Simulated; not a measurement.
# GaMn3N, r2SCAN0: a self-consistent calculation at fixed positions

Program: an electronic-structure code (development build), plane waves with its own PAW datasets. The cell is a known structure type with other elements put in, at an estimated volume. It was generated, and needn't be a real material.

## Input

Lengths are in Å, energies in eV and positions fractional. Keys for the starting density, mixing and convergence are left out.

```yaml
crystal:
  lattice:
    - [3.944232, 0.0, 0.0]
    - [0.0, 3.944232, 0.0]
    - [0.0, 0.0, 3.944232]
  atoms:
    - { symbol: Ga, position: [0.0, 0.0, 0.0] }
    - { symbol: Mn, position: [0.0, 0.5, 0.5] }
    - { symbol: Mn, position: [0.5, 0.0, 0.5] }
    - { symbol: Mn, position: [0.5, 0.5, 0.0] }
    - { symbol: "N", position: [0.5, 0.5, 0.5] }
kpoints:
  mp_grid: { grid: [3, 3, 3], shift: [0, 0, 0] }
magnetization:
  spin_polarized: false
scf:
  occupations: { method: fermi_dirac }
hamiltonian:
  pseudopotentials: { kind: paw }
  xc: r2scan0
basis:
  ecutwfc: 500
```

## Result

The hybrid ran on the mesh above. Its free energy and density were then corrected to a 5×5×5 mesh, by adding the change that an r2SCAN run showed between the two meshes.

- Free energy: -15873.5378 eV per cell, -3174.7076 eV per atom (its zero depends on the PAW datasets)
- Valence electrons: 63
- k-points at the start of the run: 4
- Spin: not polarised

Electrons near each atom are the smooth valence density's integral over a sphere (radii in Å: Ga 1.40, Mn 1.40, N 1.02). The spheres may overlap, only waves up to 11 Å⁻¹ are summed, and the values aren't ionic charges.

| Atom | Electrons |
|---|---|
| Ga 1 | 12.02 |
| Mn 2 | 14.85 |
| Mn 3 | 14.85 |
| Mn 4 | 14.85 |
| N 5 | 5.11 |

Long-wave Fourier components of the smooth valence density, as its integral over the cell times exp(-iG·r), in electrons:

| h k l | d, Å | Re | Im |
|---|---|---|---|
| 0 0 1 | 3.944 | -5.49 | 0.00 |
| 0 1 0 | 3.944 | -5.49 | 0.00 |
| 1 0 0 | 3.944 | -5.49 | 0.00 |
| 0 1 1 | 2.789 | 1.83 | 0.00 |
| 0 1 -1 | 2.789 | 1.83 | 0.00 |
| 1 0 1 | 2.789 | 1.83 | 0.00 |
| 1 0 -1 | 2.789 | 1.83 | 0.00 |
| 1 1 0 | 2.789 | 1.83 | 0.00 |
| 1 -1 0 | 2.789 | 1.83 | 0.00 |
| 1 1 1 | 2.277 | 30.4 | 0.00 |
| 1 1 -1 | 2.277 | 30.4 | 0.00 |
| 1 -1 1 | 2.277 | 30.4 | 0.00 |
| 1 -1 -1 | 2.277 | 30.4 | 0.00 |
| 0 0 2 | 1.972 | 30.9 | 0.00 |

This state isn't known to be the ground state.
